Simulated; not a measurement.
# InOs, r2SCANh: a self-consistent calculation at fixed positions

Program: an electronic-structure code (development build), plane waves with its own PAW datasets. The cell is a known structure type with other elements put in, at an estimated volume. It was generated, and needn't be a real material.

## Input

Lengths are in Å, energies in eV and positions fractional. Keys for the starting density, mixing and convergence are left out.

```yaml
crystal:
  lattice:
    - [0.0, 2.871474, 2.871474]
    - [2.871474, 0.0, 2.871474]
    - [2.871474, 2.871474, 0.0]
  atoms:
    - { symbol: In, position: [0.0, 0.0, 0.0] }
    - { symbol: Os, position: [0.25, 0.25, 0.25] }
kpoints:
  mp_grid: { grid: [3, 3, 3], shift: [0, 0, 0] }
magnetization:
  spin_polarized: false
scf:
  occupations: { method: fermi_dirac, width: 0.0138 }
hamiltonian:
  pseudopotentials: { kind: paw }
  xc: r2scanh
basis:
  ecutwfc: 500
```

## Result

The hybrid ran on the mesh above. Its free energy and density were then corrected to a 5×5×5 mesh, by adding the change that an r2SCAN run showed between the two meshes.

- Free energy: -17002.8470 eV per cell, -8501.4235 eV per atom (its zero depends on the PAW datasets)
- Valence electrons: 29
- k-points at the start of the run: 4
- Spin: not polarised

Electrons near each atom are the smooth valence density's integral over a sphere (radii in Å: In 1.40, Os 1.40). The spheres may overlap, only waves up to 11 Å⁻¹ are summed, and the values aren't ionic charges.

| Atom | Electrons |
|---|---|
| In 1 | 12.01 |
| Os 2 | 14.91 |

Long-wave Fourier components of the smooth valence density, as its integral over the cell times exp(-iG·r), in electrons:

| h k l | d, Å | Re | Im |
|---|---|---|---|
| 0 0 1 | 3.316 | 8.21 | -9.99 |
| 0 1 0 | 3.316 | 8.21 | -9.99 |
| 1 0 0 | 3.316 | 8.21 | -9.99 |
| 1 1 1 | 3.316 | 8.21 | 9.99 |
| 0 1 1 | 2.872 | -1.48 | 0.00 |
| 1 0 1 | 2.872 | -1.48 | 0.00 |
| 1 1 0 | 2.872 | -1.48 | 0.00 |
| 1 2 1 | 2.030 | 10.2 | 0.00 |
| 2 1 1 | 2.030 | 10.2 | 0.00 |
| 0 1 -1 | 2.030 | 10.2 | 0.00 |
| 1 0 -1 | 2.030 | 10.2 | 0.00 |
| 1 1 2 | 2.030 | 10.2 | 0.00 |
| 1 -1 0 | 2.030 | 10.2 | 0.00 |
| 1 1 -1 | 1.732 | 3.69 | -3.81 |

A later search on this cell and these settings reached a state 27 meV per atom lower, so the state above isn't the ground state.
